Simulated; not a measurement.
# Ba2B2O5Mg, r2SCAN with spin-orbit coupling: a self-consistent calculation at fixed positions

Program: an electronic-structure code (development build), plane waves with its own PAW datasets. The cell is a crystal's, with a point defect. It was generated, and needn't be a real material.

## Input

Lengths are in Å, energies in eV and positions fractional. Keys for the starting density, mixing and convergence are left out.

```yaml
crystal:
  lattice:
    - [2.620234, 4.680844, 0.024519]
    - [-2.765811, 4.764893, -0.028361]
    - [0.103026, -3.150865, 5.531084]
  atoms:
    - { symbol: Ba, position: [0.224066, 0.221174, 0.673727] }
    - { symbol: Ba, position: [0.774185, 0.779178, 0.322978] }
    - { symbol: B, position: [0.412077, 0.40814, 0.233755] }
    - { symbol: B, position: [0.593481, 0.585923, 0.77318] }
    - { symbol: O, position: [0.263774, 0.707423, 0.230122] }
    - { symbol: O, position: [0.256197, 0.269855, 0.229616] }
    - { symbol: O, position: [0.699524, 0.262565, 0.225807] }
    - { symbol: O, position: [0.739361, 0.28863, 0.772358] }
    - { symbol: O, position: [0.294554, 0.73374, 0.774864] }
    - { symbol: Mg, position: [0.004085, 0.004946, 0.000631] }
kpoints:
  mp_grid: { grid: [4, 4, 3], shift: [0.0, 0.0, 0.0] }
magnetization:
  noncollinear: true
  spin_orbit: true
scf:
  occupations: { method: fermi_dirac, width: 0.0754 }
hamiltonian:
  pseudopotentials: { kind: paw_fr }
  xc: r2scan
basis:
  ecutwfc: 500
```

## Result

- Free energy: -16997.5893 eV per cell, -1699.7589 eV per atom (its zero depends on the PAW datasets)
- Energy extrapolated to zero smearing: -16997.5893 eV per cell
- Valence electrons: 66
- k-points at the start of the run: 26
- Spin: spinor wavefunctions, with every site's spin moment under 0.01 μB

Electrons near each atom are the smooth valence density's integral over a sphere (radii in Å: Ba 1.40, B 1.15, O 0.95, Mg 1.40). The spheres may overlap, only waves up to 11 Å⁻¹ are summed, and the values aren't ionic charges.

| Atom | Electrons |
|---|---|
| Ba 1 | 7.38 |
| Ba 2 | 7.40 |
| B 3 | 5.35 |
| B 4 | 4.19 |
| O 5 | 5.86 |
| O 6 | 5.91 |
| O 7 | 5.93 |
| O 8 | 5.86 |
| O 9 | 5.88 |
| Mg 10 | 9.21 |

Long-wave Fourier components of the smooth valence density, as its integral over the cell times exp(-iG·r), in electrons:

| h k l | d, Å | Re | Im |
|---|---|---|---|
| 0 0 1 | 5.529 | 6.93 | -5.59 |
| 1 1 -1 | 4.541 | 3.70 | -5.58 |
| 0 1 0 | 4.537 | 2.68 | -5.49 |
| 1 0 0 | 4.466 | 2.59 | -5.35 |
| 0 1 -1 | 4.147 | 4.13 | -1.32 |
| 1 1 0 | 4.102 | 14.6 | 0.54 |
| 1 0 -1 | 4.005 | 4.67 | -1.13 |
| 1 1 -2 | 3.116 | -2.54 | -2.75 |
| 1 0 1 | 3.111 | 5.79 | -0.18 |
| 0 1 1 | 3.094 | 5.87 | -0.30 |
| 0 0 2 | 2.764 | -19.6 | -0.94 |
| 1 2 -1 | 2.755 | 10.7 | 1.15 |
| 0 1 -2 | 2.740 | 17.6 | 3.80 |
| 1 1 1 | 2.714 | 18.6 | 3.75 |

This state isn't known to be the ground state.
